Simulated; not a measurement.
# Br3NiSr, B3LYP: a self-consistent calculation at fixed positions

Program: an electronic-structure code (development build), plane waves with its own PAW datasets. The cell is a known structure type with other elements put in, then strained and with its atoms displaced. It was generated, and needn't be a real material.

## Input

Lengths are in Å, energies in eV and positions fractional. Keys for the starting density, mixing and convergence are left out.

```yaml
crystal:
  lattice:
    - [-0.02095, 4.856127, -0.006278]
    - [4.940721, -0.02095, 0.029118]
    - [2.426468, 2.424794, -5.666165]
  atoms:
    - { symbol: Br, position: [0.713544, 0.200889, 0.498731] }
    - { symbol: Br, position: [0.320989, 0.75086, 0.488758] }
    - { symbol: Br, position: [0.399411, 0.448743, 0.171118] }
    - { symbol: Ni, position: [0.668759, 0.73138, 0.643654] }
    - { symbol: Sr, position: [0.051681, 0.062275, 0.002857] }
kpoints:
  mp_grid: { grid: [3, 2, 2], shift: [0, 0, 0] }
magnetization:
  spin_polarized: false
scf:
  occupations: { method: methfessel_paxton, width: 0.0177 }
hamiltonian:
  pseudopotentials: { kind: paw }
  xc: b3lyp
basis:
  ecutwfc: 420
```

## Result

The hybrid ran on the mesh above. Its free energy and density were then corrected to a 4×4×3 mesh, by adding the change that a BLYP run showed between the two meshes.

- Free energy: -17786.7055 eV per cell, -3557.3411 eV per atom (its zero depends on the PAW datasets)
- Valence electrons: 49
- k-points at the start of the run: 8
- Spin: not polarised

Electrons near each atom are the smooth valence density's integral over a sphere (radii in Å: Br 1.40, Ni 1.38, Sr 1.40). The spheres may overlap, only waves up to 11 Å⁻¹ are summed, and the values aren't ionic charges.

| Atom | Electrons |
|---|---|
| Br 1 | 6.32 |
| Br 2 | 6.23 |
| Br 3 | 6.12 |
| Ni 4 | 17.69 |
| Sr 5 | 7.86 |

Long-wave Fourier components of the smooth valence density, as its integral over the cell times exp(-iG·r), in electrons:

| h k l | d, Å | Re | Im |
|---|---|---|---|
| 0 0 1 | 5.677 | -11.2 | 7.51 |
| 0 1 0 | 4.550 | 1.07 | 11.8 |
| 0 1 1 | 4.511 | -9.96 | -10.6 |
| 1 0 1 | 4.469 | -1.44 | -14.9 |
| 1 0 0 | 4.461 | -8.58 | 9.07 |
| 1 -1 0 | 3.478 | 15.3 | 8.99 |
| 1 1 1 | 3.449 | 15.0 | -8.44 |
| 0 1 -1 | 3.022 | 14.3 | -11.9 |
| 1 0 2 | 2.989 | 15.6 | 5.04 |
| 0 1 2 | 2.988 | 18.8 | -0.55 |
| 1 0 -1 | 2.982 | 20.1 | -6.65 |
| 1 -1 1 | 2.979 | 0.18 | 3.59 |
| 1 1 0 | 2.956 | -1.04 | -8.42 |
| 1 -1 -1 | 2.953 | 6.62 | -11.5 |

This state isn't known to be the ground state.
